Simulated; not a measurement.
# Zr2Al4C4, r2SCAN: a self-consistent calculation at fixed positions

Program: an electronic-structure code (development build), plane waves with its own PAW datasets. The cell is a crystal's, with a point defect. It was generated, and needn't be a real material.

## Input

Lengths are in Å, energies in eV and positions fractional. Keys for the starting density, mixing and convergence are left out.

```yaml
crystal:
  lattice:
    - [3.202918, -0.032961, 0.030019]
    - [-1.630004, 2.797108, -0.074109]
    - [-1.487621, 0.662941, 13.273564]
  atoms:
    - { symbol: Zr, position: [0.631771, 0.372312, 0.899207] }
    - { symbol: Al, position: [0.204584, 0.840031, 0.534782] }
    - { symbol: Al, position: [0.348264, 0.578686, 0.062719] }
    - { symbol: C, position: [0.018472, 0.993938, 0.995516] }
    - { symbol: C, position: [0.284721, 0.732498, 0.790599] }
    - { symbol: Al, position: [0.100565, 0.916625, 0.210607] }
    - { symbol: Zr, position: [0.905019, 0.115436, 0.699265] }
    - { symbol: C, position: [0.514464, 0.504579, 0.591929] }
    - { symbol: Al, position: [0.477295, 0.546195, 0.352107] }
    - { symbol: C, position: [0.097723, 0.835771, 0.387574] }
kpoints:
  mp_grid: { grid: [7, 6, 2], shift: [0.0, 0.0, 0.5] }
magnetization:
  spin_polarized: false
scf:
  occupations: { method: fermi_dirac }
  lower_state_search: "off"
hamiltonian:
  pseudopotentials: { kind: paw }
  xc: r2scan
basis:
  ecutwfc: 500
```

## Result

- Free energy: -11559.9293 eV per cell, -1155.9929 eV per atom (its zero depends on the PAW datasets)
- Energy extrapolated to zero smearing: -11559.8939 eV per cell
- Valence electrons: 52
- k-points at the start of the run: 42
- Spin: not polarised

Electrons near each atom are the smooth valence density's integral over a sphere (radii in Å: Zr 1.40, Al 1.40, C 1.06). The spheres may overlap, only waves up to 11 Å⁻¹ are summed, and the values aren't ionic charges.

| Atom | Electrons |
|---|---|
| Zr 1 | 10.53 |
| Al 2 | 3.11 |
| Al 3 | 2.82 |
| C 4 | 4.12 |
| C 5 | 4.03 |
| Al 6 | 2.18 |
| Zr 7 | 10.58 |
| C 8 | 4.11 |
| Al 9 | 3.26 |
| C 10 | 4.16 |

Long-wave Fourier components of the smooth valence density, as its integral over the cell times exp(-iG·r), in electrons:

| h k l | d, Å | Re | Im |
|---|---|---|---|
| 0 0 1 | 13.298 | 3.16 | 15.9 |
| 0 0 2 | 6.649 | -1.67 | 4.55 |
| 0 0 3 | 4.433 | 7.16 | 1.54 |
| 0 0 4 | 3.324 | -3.76 | 5.94 |
| 1 -1 0 | 2.786 | 3.58 | -2.29 |
| 1 -1 -1 | 2.785 | 3.25 | -3.88 |
| 0 1 0 | 2.780 | 0.97 | -2.35 |
| 1 0 0 | 2.743 | 1.98 | 2.57 |
| 0 1 1 | 2.736 | 3.68 | -3.51 |
| 1 0 -1 | 2.727 | 2.47 | 2.99 |
| 0 1 -1 | 2.706 | -5.94 | -2.61 |
| 1 -1 1 | 2.672 | -4.38 | -3.68 |
| 1 -1 -2 | 2.669 | -6.05 | -2.90 |
| 0 0 5 | 2.659 | -1.55 | 2.45 |

This state isn't known to be the ground state.
